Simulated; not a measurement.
# Be20O20, a composed functional: a self-consistent calculation at fixed positions

Program: an electronic-structure code (development build), plane waves with its own PAW datasets. The cell is a slab in vacuum. It was generated, and needn't be a real material.

## Input

Lengths are in Å, energies in eV and positions fractional. Keys for the starting density, mixing and convergence are left out.

```yaml
crystal:
  lattice:
    - [4.649202, 0.0, 0.0]
    - [-0.000918, 4.654186, 0.0]
    - [0.0, 0.0, 27.99645734]
  atoms:
    - { symbol: Be, position: [0.335384, 0.633018, 0.3503864] }
    - { symbol: Be, position: [0.336423, 0.682447, 0.43531234] }
    - { symbol: Be, position: [0.338514, 0.649147, 0.52116858] }
    - { symbol: Be, position: [0.329201, 0.687772, 0.60479541] }
    - { symbol: Be, position: [0.323251, 0.667749, 0.68638623] }
    - { symbol: Be, position: [0.816611, 0.835235, 0.30875595] }
    - { symbol: Be, position: [0.842146, 0.824707, 0.39196293] }
    - { symbol: Be, position: [0.840471, 0.850642, 0.47332009] }
    - { symbol: Be, position: [0.836957, 0.818867, 0.56153586] }
    - { symbol: Be, position: [0.79622, 0.799996, 0.6434351] }
    - { symbol: Be, position: [0.661013, 0.337564, 0.34460475] }
    - { symbol: Be, position: [0.660515, 0.350615, 0.43418002] }
    - { symbol: Be, position: [0.686762, 0.356632, 0.5216668] }
    - { symbol: Be, position: [0.664708, 0.332352, 0.60476306] }
    - { symbol: Be, position: [0.666923, 0.319544, 0.69388109] }
    - { symbol: Be, position: [0.137238, 0.184831, 0.30360984] }
    - { symbol: Be, position: [0.17083, 0.146445, 0.38815475] }
    - { symbol: Be, position: [0.193511, 0.164059, 0.47214824] }
    - { symbol: Be, position: [0.163837, 0.140716, 0.56338064] }
    - { symbol: Be, position: [0.168444, 0.179424, 0.65279487] }
    - { symbol: O, position: [0.340396, 0.301163, 0.35303351] }
    - { symbol: O, position: [0.301585, 0.292209, 0.43295065] }
    - { symbol: O, position: [0.314083, 0.270275, 0.51895139] }
    - { symbol: O, position: [0.320088, 0.330012, 0.61102998] }
    - { symbol: O, position: [0.303697, 0.284941, 0.69639016] }
    - { symbol: O, position: [0.205713, 0.791341, 0.31193651] }
    - { symbol: O, position: [0.160968, 0.810641, 0.38905917] }
    - { symbol: O, position: [0.218921, 0.825344, 0.47649633] }
    - { symbol: O, position: [0.190724, 0.838354, 0.56578762] }
    - { symbol: O, position: [0.189329, 0.812901, 0.64901185] }
    - { symbol: O, position: [0.702187, 0.685707, 0.34385563] }
    - { symbol: O, position: [0.65116, 0.68987, 0.43055805] }
    - { symbol: O, position: [0.683975, 0.67177, 0.52001757] }
    - { symbol: O, position: [0.719185, 0.681791, 0.60523252] }
    - { symbol: O, position: [0.698805, 0.685459, 0.69350796] }
    - { symbol: O, position: [0.835315, 0.203668, 0.30565736] }
    - { symbol: O, position: [0.823775, 0.200658, 0.3923339] }
    - { symbol: O, position: [0.815453, 0.174052, 0.47717141] }
    - { symbol: O, position: [0.805074, 0.174455, 0.56392631] }
    - { symbol: O, position: [0.804064, 0.224381, 0.64800032] }
kpoints:
  mp_grid: { grid: [4, 4, 1], shift: [0.5, 0.5, 0.0] }
magnetization:
  spin_polarized: false
scf:
  occupations: { method: fermi_dirac }
  lower_state_search: "off"
hamiltonian:
  pseudopotentials: { kind: paw }
  xc: { exchange: r2scan, correlation: pbe }
efield:
  axis: 3
  dipole_correction: true
basis:
  ecutwfc: 500
```

## Result

- Free energy: -13287.3775 eV per cell, -332.1844 eV per atom (its zero depends on the PAW datasets)
- Energy extrapolated to zero smearing: -13287.3775 eV per cell
- Valence electrons: 160
- k-points at the start of the run: 8
- Spin: not polarised

Electrons near each atom are the smooth valence density's integral over a sphere (radii in Å: Be 1.31, O 0.95). The spheres may overlap, only waves up to 11 Å⁻¹ are summed, and the values aren't ionic charges.

| Atom | Electrons |
|---|---|
| Be 1 | 5.78 |
| Be 2 | 5.77 |
| Be 3 | 4.39 |
| Be 4 | 5.39 |
| Be 5 | 4.04 |
| Be 6 | 4.55 |
| Be 7 | 5.39 |
| Be 8 | 4.43 |
| Be 9 | 5.59 |
| Be 10 | 5.71 |
| Be 11 | 5.62 |
| Be 12 | 5.00 |
| Be 13 | 5.37 |
| Be 14 | 5.98 |
| Be 15 | 3.76 |
| Be 16 | 3.79 |
| Be 17 | 6.06 |
| Be 18 | 6.44 |
| Be 19 | 5.53 |
| Be 20 | 5.30 |
| O 21 | 6.10 |
| O 22 | 6.12 |
| O 23 | 6.01 |
| O 24 | 6.01 |
| O 25 | 5.89 |
| O 26 | 5.87 |
| O 27 | 6.11 |
| O 28 | 6.09 |
| O 29 | 6.15 |
| O 30 | 6.09 |
| O 31 | 6.13 |
| O 32 | 6.12 |
| O 33 | 6.10 |
| O 34 | 6.21 |
| O 35 | 5.85 |
| O 36 | 6.01 |
| O 37 | 6.01 |
| O 38 | 6.04 |
| O 39 | 6.07 |
| O 40 | 6.04 |

Long-wave Fourier components of the smooth valence density, as its integral over the cell times exp(-iG·r), in electrons:

| h k l | d, Å | Re | Im |
|---|---|---|---|
| 0 0 1 | 27.997 | -115 | -0.95 |
| 0 0 2 | 13.998 | 24.4 | 1.40 |
| 0 0 3 | 9.332 | 31.9 | -0.83 |
| 0 0 4 | 6.999 | -24.1 | -0.47 |
| 0 0 5 | 5.599 | -8.31 | 1.02 |
| 0 0 6 | 4.666 | 17.3 | 0.22 |
| 0 1 0 | 4.654 | 0.84 | -1.66 |
| 1 0 0 | 4.649 | -0.33 | -0.22 |
| 0 1 1 | 4.591 | -1.19 | -3.19 |
| 0 1 -1 | 4.591 | -2.49 | 5.45 |
| 1 0 1 | 4.586 | 0.62 | -4.32 |
| 1 0 -1 | 4.586 | 0.84 | 5.13 |
| 0 1 2 | 4.417 | 3.44 | 1.84 |
| 0 1 -2 | 4.417 | 3.89 | -2.83 |

This state isn't known to be the ground state.
